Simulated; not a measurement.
# S, PBE: a self-consistent calculation at fixed positions

Program: an electronic-structure code (development build), plane waves with its own PAW datasets. The system is an isolated atom, molecule or cluster in a periodic box.

## Input

Lengths are in Å, energies in eV and positions fractional. Keys for the starting density, mixing and convergence are left out.

```yaml
crystal:
  lattice:
    - [9.353009, 0.0, 0.0]
    - [0.0, 9.509756, 0.0]
    - [0.0, 0.0, 10.465682]
  atoms:
    - { symbol: S, position: [0.04798, 0.411149, 0.932035] }
kpoints:
  mp_grid: { grid: [1, 1, 1], shift: [0.0, 0.0, 0.0] }
magnetization:
  spin_polarized: false
scf:
  occupations: { method: cold, width: 0.0821 }
  lower_state_search: "off"
hamiltonian:
  pseudopotentials: { kind: paw }
  xc: pbe
basis:
  ecutwfc: 420
```

## Result

- Free energy: -898.0289 eV per cell, -898.0289 eV per atom (its zero depends on the PAW datasets)
- Energy extrapolated to zero smearing: -898.0088 eV per cell
- Valence electrons: 6
- k-points at the start of the run: 1
- Spin: not polarised

Electrons near each atom are the smooth valence density's integral over a sphere (radii in Å: S 1.32). The spheres may overlap, only waves up to 11 Å⁻¹ are summed, and the values aren't ionic charges.

| Atom | Electrons |
|---|---|
| S 1 | 4.69 |

Long-wave Fourier components of the smooth valence density, as its integral over the cell times exp(-iG·r), in electrons:

| h k l | d, Å | Re | Im |
|---|---|---|---|
| 0 0 1 | 10.466 | 5.06 | 2.30 |
| 0 1 0 | 9.510 | -4.64 | -2.90 |
| 1 0 0 | 9.353 | 5.21 | -1.62 |
| 0 1 1 | 7.038 | -2.80 | -4.23 |
| 0 1 -1 | 7.038 | -5.03 | -0.66 |
| 1 0 1 | 6.974 | 5.02 | 0.63 |
| 1 0 -1 | 6.974 | 3.77 | -3.37 |
| 1 1 0 | 6.668 | -4.82 | -1.26 |
| 1 -1 0 | 6.668 | -3.25 | 3.77 |
| 1 1 1 | 5.624 | -3.59 | -2.92 |
| 1 1 -1 | 5.624 | -4.56 | 0.78 |
| 1 -1 1 | 5.624 | -4.20 | 1.94 |
| 1 -1 -1 | 5.624 | -1.30 | 4.44 |
| 0 0 2 | 5.233 | 2.92 | 3.35 |

This state isn't known to be the ground state.
